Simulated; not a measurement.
# CrNaS2, r2SCAN: a self-consistent calculation at fixed positions

Program: an electronic-structure code (development build), plane waves with its own PAW datasets. The cell is strained, with displaced atoms. It was generated, and needn't be a real material.

## Input

Lengths are in Å, energies in eV and positions fractional. Keys for the starting density, mixing and convergence are left out.

```yaml
crystal:
  lattice:
    - [0.01865, -1.758292, 3.008907]
    - [0.895303, -3.334071, -0.024617]
    - [6.622058, -0.039518, 0.018486]
  atoms:
    - { symbol: Cr, position: [0.002771, 0.984794, 0.002639] }
    - { symbol: Na, position: [0.489964, 0.020088, 0.490621] }
    - { symbol: S, position: [0.264455, 0.468873, 0.787536] }
    - { symbol: S, position: [0.722305, 0.52538, 0.201763] }
kpoints:
  mp_grid: { grid: [6, 6, 3], shift: [0.5, 0.0, 0.5] }
magnetization:
  spin_polarized: false
scf:
  occupations: { method: fermi_dirac }
  lower_state_search: "off"
hamiltonian:
  pseudopotentials: { kind: paw }
  xc: r2scan
basis:
  ecutwfc: 500
```

## Result

- Free energy: -6685.8661 eV per cell, -1671.4665 eV per atom (its zero depends on the PAW datasets)
- Energy extrapolated to zero smearing: -6685.7731 eV per cell
- Valence electrons: 35
- k-points at the start of the run: 54
- Spin: not polarised

Electrons near each atom are the smooth valence density's integral over a sphere (radii in Å: Cr 1.40, Na 1.40, S 1.32). The spheres may overlap, only waves up to 11 Å⁻¹ are summed, and the values aren't ionic charges.

| Atom | Electrons |
|---|---|
| Cr 1 | 13.46 |
| Na 2 | 8.40 |
| S 3 | 5.45 |
| S 4 | 5.52 |

Long-wave Fourier components of the smooth valence density, as the integral over the cell of the density times exp(-iG·r), in electrons:

| h k l | d, Å | Re | Im |
|---|---|---|---|
| 0 0 1 | 6.324 | 7.06 | -0.59 |
| 0 0 2 | 3.162 | 11.4 | 0.14 |
| 1 0 0 | 3.023 | 2.02 | -0.61 |
| 0 1 1 | 2.982 | 2.19 | 1.17 |
| 1 1 0 | 2.944 | 2.40 | 1.13 |
| 1 0 -1 | 2.888 | 10.7 | -0.02 |
| 0 1 0 | 2.888 | 10.7 | -0.04 |
| 1 1 1 | 2.858 | 10.8 | 0.08 |
| 1 0 1 | 2.591 | 18.2 | 0.74 |
| 0 1 2 | 2.540 | 17.9 | 0.76 |
| 1 1 -1 | 2.513 | 17.7 | 0.12 |
| 0 1 -1 | 2.374 | 0.56 | 2.00 |
| 1 1 2 | 2.361 | 0.40 | -0.16 |
| 1 0 -2 | 2.354 | 0.63 | 0.47 |

This state isn't known to be the ground state. Spin polarisation was switched off, and a magnetic state may lie much lower.
